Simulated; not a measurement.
# O9Ta2Na2Ca3, a composed functional: a self-consistent calculation at fixed positions

Program: an electronic-structure code (development build), plane waves with its own PAW datasets. The cell is disordered. It was generated, and needn't be a real material.

## Input

Lengths are in Å, energies in eV and positions fractional. Keys for the starting density, mixing and convergence are left out.

```yaml
crystal:
  lattice:
    - [5.728543, -0.153733, -0.383065]
    - [-0.301138, 6.616476, 0.428144]
    - [-0.396692, 0.828, 6.347084]
  atoms:
    - { symbol: O, position: [0.589452, 0.807301, 0.082684] }
    - { symbol: O, position: [0.870316, 0.632895, 0.272118] }
    - { symbol: O, position: [0.563244, 0.567474, 0.811953] }
    - { symbol: O, position: [0.949059, 0.557436, 0.543263] }
    - { symbol: O, position: [0.794225, 0.126016, 0.542033] }
    - { symbol: O, position: [0.15545, 0.347531, 0.629021] }
    - { symbol: O, position: [0.196964, 0.621431, 0.05872] }
    - { symbol: O, position: [0.843471, 0.573232, 0.0204] }
    - { symbol: O, position: [0.240782, 0.599508, 0.642527] }
    - { symbol: Ta, position: [0.194586, 0.873182, 0.282545] }
    - { symbol: Ta, position: [0.023072, 0.306992, 0.281525] }
    - { symbol: Na, position: [0.985927, 0.884446, 0.826187] }
    - { symbol: Na, position: [0.837538, 0.305132, 0.826701] }
    - { symbol: Ca, position: [0.362249, 0.252472, 0.976697] }
    - { symbol: Ca, position: [0.51151, 0.504983, 0.421737] }
    - { symbol: Ca, position: [0.472087, 0.936728, 0.705166] }
kpoints:
  mp_grid: { grid: [3, 3, 3], shift: [0.5, 0.5, 0.0] }
magnetization:
  spin_polarized: false
scf:
  occupations: { method: fermi_dirac }
  lower_state_search: "off"
hamiltonian:
  pseudopotentials: { kind: paw }
  xc: { exchange: rpbe, correlation: pbe }
basis:
  ecutwfc: 420
```

## Result

- Free energy: -33434.4058 eV per cell, -2089.6504 eV per atom (its zero depends on the PAW datasets)
- Energy extrapolated to zero smearing: -33434.2225 eV per cell
- Valence electrons: 128
- k-points at the start of the run: 14
- Spin: not polarised

Electrons near each atom are the smooth valence density's integral over a sphere (radii in Å: O 0.95, Ta 1.40, Na 1.40, Ca 1.40). The spheres may overlap, only waves up to 11 Å⁻¹ are summed, and the values aren't ionic charges.

| Atom | Electrons |
|---|---|
| O 1 | 5.37 |
| O 2 | 5.52 |
| O 3 | 5.47 |
| O 4 | 5.51 |
| O 5 | 5.52 |
| O 6 | 5.55 |
| O 7 | 5.45 |
| O 8 | 5.43 |
| O 9 | 5.44 |
| Ta 10 | 10.78 |
| Ta 11 | 10.80 |
| Na 12 | 8.39 |
| Na 13 | 8.55 |
| Ca 14 | 8.57 |
| Ca 15 | 8.50 |
| Ca 16 | 8.53 |

Long-wave Fourier components of the smooth valence density, as its integral over the cell times exp(-iG·r), in electrons:

| h k l | d, Å | Re | Im |
|---|---|---|---|
| 0 1 0 | 6.500 | -18.7 | 5.25 |
| 0 0 1 | 6.245 | 0.71 | 4.22 |
| 1 0 0 | 5.686 | 13.6 | -5.24 |
| 0 1 1 | 4.996 | 8.55 | 8.15 |
| 1 0 -1 | 4.478 | 3.06 | 10.2 |
| 1 -1 0 | 4.395 | -7.67 | 2.28 |
| 1 1 0 | 4.173 | -1.59 | -9.43 |
| 0 1 -1 | 4.133 | -2.39 | 1.46 |
| 1 -1 -1 | 4.033 | 13.4 | -8.24 |
| 1 0 1 | 3.976 | -9.29 | -5.94 |
| 1 1 1 | 3.524 | -14.2 | 4.39 |
| 1 1 -1 | 3.418 | 0.84 | -4.16 |
| 1 -1 1 | 3.273 | -0.41 | -11.4 |
| 0 2 0 | 3.250 | -0.39 | 5.68 |

This state isn't known to be the ground state.
